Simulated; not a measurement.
# N2Sb2S4Cl2, RPBE: a self-consistent calculation at fixed positions

Program: an electronic-structure code (development build), plane waves with its own PAW datasets. The cell is disordered. It was generated, and needn't be a real material.

## Input

Lengths are in Å, energies in eV and positions fractional. Keys for the starting density, mixing and convergence are left out.

```yaml
crystal:
  lattice:
    - [6.75406, 2.012672, 0.00964]
    - [0.270832, 7.182554, -0.638972]
    - [1.713342, 0.657949, 4.909695]
  atoms:
    - { symbol: "N", position: [0.818585, 0.190692, 0.826452] }
    - { symbol: Sb, position: [0.77353, 0.843684, 0.088078] }
    - { symbol: Sb, position: [0.748884, 0.572404, 0.636429] }
    - { symbol: S, position: [0.415366, 0.215857, 0.017043] }
    - { symbol: S, position: [0.734301, 0.212975, 0.37421] }
    - { symbol: Cl, position: [0.250123, 0.813675, 0.923137] }
    - { symbol: Cl, position: [0.16508, 0.489189, 0.758703] }
    - { symbol: S, position: [0.353501, 0.089472, 0.551303] }
    - { symbol: S, position: [0.469476, 0.594857, 0.302638] }
    - { symbol: "N", position: [0.1446, 0.556649, 0.245568] }
kpoints:
  mp_grid: { grid: [3, 3, 4], shift: [0.5, 0.0, 0.0] }
magnetization:
  spin_polarized: false
scf:
  occupations: { method: fermi_dirac, width: 0.0104 }
  lower_state_search: "off"
hamiltonian:
  pseudopotentials: { kind: paw }
  xc: rpbe
basis:
  ecutwfc: 420
```

## Result

- Free energy: -19531.6455 eV per cell, -1953.1645 eV per atom (its zero depends on the PAW datasets)
- Energy extrapolated to zero smearing: -19531.6440 eV per cell
- Valence electrons: 78
- k-points at the start of the run: 19
- Spin: not polarised

Electrons near each atom are the smooth valence density's integral over a sphere (radii in Å: N 1.02, Sb 1.40, S 1.32, Cl 1.28). The spheres may overlap, only waves up to 11 Å⁻¹ are summed, and the values aren't ionic charges.

| Atom | Electrons |
|---|---|
| N 1 | 4.16 |
| Sb 2 | 12.68 |
| Sb 3 | 12.66 |
| S 4 | 4.79 |
| S 5 | 4.86 |
| Cl 6 | 6.06 |
| Cl 7 | 6.06 |
| S 8 | 4.81 |
| S 9 | 4.89 |
| N 10 | 4.18 |

Long-wave Fourier components of the smooth valence density, as its integral over the cell times exp(-iG·r), in electrons:

| h k l | d, Å | Re | Im |
|---|---|---|---|
| 0 1 0 | 6.822 | -8.48 | 9.45 |
| 1 0 0 | 6.249 | -2.95 | 12.4 |
| 1 1 0 | 5.591 | -8.08 | 4.96 |
| 0 0 1 | 4.899 | 5.20 | 3.80 |
| 1 0 1 | 4.752 | 3.65 | 1.83 |
| 1 1 1 | 4.281 | 11.4 | 12.9 |
| 0 1 -1 | 4.108 | 7.83 | 13.0 |
| 1 -1 0 | 4.010 | 1.55 | -1.72 |
| 0 1 1 | 3.861 | 14.8 | 0.67 |
| 1 -1 1 | 3.605 | 11.4 | 3.96 |
| 1 2 0 | 3.506 | 3.49 | -0.54 |
| 0 2 0 | 3.411 | 0.44 | -8.19 |
| 1 0 -1 | 3.328 | 2.85 | -4.67 |
| 1 1 -1 | 3.284 | -11.5 | 13.3 |

This state isn't known to be the ground state.
